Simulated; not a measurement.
# RhBaO3, r2SCAN with spin-orbit coupling: a self-consistent calculation at fixed positions

Program: an electronic-structure code (development build), plane waves with its own PAW datasets. The cell is a known structure type with other elements put in, then strained and with its atoms displaced. It was generated, and needn't be a real material.

## Input

Lengths are in Å, energies in eV and positions fractional. Keys for the starting density, mixing and convergence are left out.

```yaml
crystal:
  lattice:
    - [4.004308, 0.046876, 0.01117]
    - [0.046876, 3.948065, 0.0356]
    - [0.01117, 0.0356, 4.030348]
  atoms:
    - { symbol: Rh, position: [0.059784, 0.988462, 0.993255] }
    - { symbol: Ba, position: [0.505535, 0.496655, 0.537624] }
    - { symbol: O, position: [0.522049, 0.007782, 0.979283] }
    - { symbol: O, position: [0.027708, 0.491356, 0.964273] }
    - { symbol: O, position: [0.009775, 0.03003, 0.522969] }
kpoints:
  mp_grid: { grid: [5, 5, 5], shift: [0.5, 0.5, 0.5] }
magnetization:
  noncollinear: true
  spin_orbit: true
scf:
  occupations: { method: fermi_dirac, width: 0.0254 }
hamiltonian:
  pseudopotentials: { kind: paw_fr }
  xc: r2scan
basis:
  ecutwfc: 500
```

## Result

- Free energy: -14065.6349 eV per cell, -2813.1270 eV per atom (its zero depends on the PAW datasets)
- Energy extrapolated to zero smearing: -14065.6296 eV per cell
- Valence electrons: 45
- k-points at the start of the run: 63
- Spin: spinor wavefunctions, with every site's spin moment under 0.01 μB

Electrons near each atom are the smooth valence density's integral over a sphere (radii in Å: Rh 1.40, Ba 1.40, O 0.95). The spheres may overlap, only waves up to 11 Å⁻¹ are summed, and the values aren't ionic charges.

| Atom | Electrons |
|---|---|
| Rh 1 | 16.88 |
| Ba 2 | 7.46 |
| O 3 | 5.75 |
| O 4 | 5.73 |
| O 5 | 5.71 |

Long-wave Fourier components of the smooth valence density, as its integral over the cell times exp(-iG·r), in electrons:

| h k l | d, Å | Re | Im |
|---|---|---|---|
| 0 0 1 | 4.030 | 12.5 | 4.35 |
| 1 0 0 | 4.003 | 11.6 | -4.95 |
| 0 1 0 | 3.947 | 12.4 | -0.69 |
| 1 0 1 | 2.848 | 8.18 | -2.99 |
| 0 1 1 | 2.845 | 9.02 | 1.07 |
| 1 1 0 | 2.844 | 8.28 | -2.80 |
| 1 0 -1 | 2.833 | 7.60 | -4.35 |
| 0 1 -1 | 2.795 | 8.45 | 1.23 |
| 1 -1 0 | 2.778 | 7.57 | -2.55 |
| 1 1 1 | 2.342 | -4.51 | -0.47 |
| 1 1 -1 | 2.306 | -4.51 | -0.42 |
| 1 -1 -1 | 2.297 | -4.82 | -2.76 |
| 1 -1 1 | 2.278 | -4.96 | -2.81 |
| 0 0 2 | 2.015 | 16.1 | 1.35 |

A later search on this cell and these settings reached a state 7.6 meV per atom lower, so the state above isn't the ground state.
